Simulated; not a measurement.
# Be8Fe4, PBE: a self-consistent calculation at fixed positions

Program: an electronic-structure code (development build), plane waves with its own PAW datasets. The cell is strained, with displaced atoms. It was generated, and needn't be a real material.

## Input

Lengths are in Å, energies in eV and positions fractional. Keys for the starting density, mixing and convergence are left out.

```yaml
crystal:
  lattice:
    - [4.32139, -0.0217, 0.007404]
    - [-2.179487, 3.713454, -0.001178]
    - [0.012047, 0.004743, 7.071813]
  atoms:
    - { symbol: Be, position: [0.834506, 0.644661, 0.250878] }
    - { symbol: Be, position: [0.156731, 0.820323, 0.746412] }
    - { symbol: Be, position: [0.342952, 0.154922, 0.248168] }
    - { symbol: Be, position: [0.164117, 0.334137, 0.753027] }
    - { symbol: Be, position: [0.833873, 0.173721, 0.25443] }
    - { symbol: Be, position: [0.663062, 0.825683, 0.756483] }
    - { symbol: Be, position: [0.011571, 0.009223, 0.993363] }
    - { symbol: Be, position: [0.992432, 0.005763, 0.499946] }
    - { symbol: Fe, position: [0.331624, 0.664396, 0.056652] }
    - { symbol: Fe, position: [0.661958, 0.344251, 0.556354] }
    - { symbol: Fe, position: [0.329764, 0.663237, 0.432896] }
    - { symbol: Fe, position: [0.633634, 0.325267, 0.952361] }
kpoints:
  mp_grid: { grid: [5, 5, 3], shift: [0.0, 0.5, 0.5] }
magnetization:
  spin_polarized: false
scf:
  occupations: { method: gaussian, width: 0.0412 }
  lower_state_search: "off"
hamiltonian:
  pseudopotentials: { kind: paw }
  xc: pbe
basis:
  ecutwfc: 420
```

## Result

- Free energy: -18665.0809 eV per cell, -1555.4234 eV per atom (its zero depends on the PAW datasets)
- Energy extrapolated to zero smearing: -18665.0734 eV per cell
- Valence electrons: 80
- k-points at the start of the run: 38
- Spin: not polarised

Electrons near each atom are the smooth valence density's integral over a sphere (radii in Å: Be 1.31, Fe 1.40). The spheres may overlap, only waves up to 11 Å⁻¹ are summed, and the values aren't ionic charges.

| Atom | Electrons |
|---|---|
| Be 1 | 2.39 |
| Be 2 | 2.34 |
| Be 3 | 2.42 |
| Be 4 | 2.38 |
| Be 5 | 2.39 |
| Be 6 | 2.36 |
| Be 7 | 2.37 |
| Be 8 | 2.33 |
| Fe 9 | 15.81 |
| Fe 10 | 15.76 |
| Fe 11 | 15.78 |
| Fe 12 | 15.82 |

Long-wave Fourier components of the smooth valence density, as its integral over the cell times exp(-iG·r), in electrons:

| h k l | d, Å | Re | Im |
|---|---|---|---|
| 0 0 1 | 7.072 | 0.66 | -1.67 |
| 1 -1 0 | 3.749 | -20.0 | -1.51 |
| 1 0 0 | 3.716 | -24.7 | -1.93 |
| 0 1 0 | 3.703 | -23.3 | -0.19 |
| 0 0 2 | 3.536 | 33.9 | 0.29 |
| 1 -1 1 | 3.315 | 14.1 | 1.64 |
| 1 -1 -1 | 3.309 | -13.1 | -2.08 |
| 1 0 1 | 3.294 | -14.9 | -1.38 |
| 1 0 -1 | 3.284 | 10.7 | -1.34 |
| 0 1 1 | 3.282 | 13.9 | 0.19 |
| 0 1 -1 | 3.278 | -12.0 | -1.37 |
| 1 -1 2 | 2.575 | -14.8 | -2.06 |
| 1 -1 -2 | 2.569 | -11.5 | -2.54 |
| 1 0 2 | 2.566 | -14.4 | -0.56 |

This state isn't known to be the ground state.
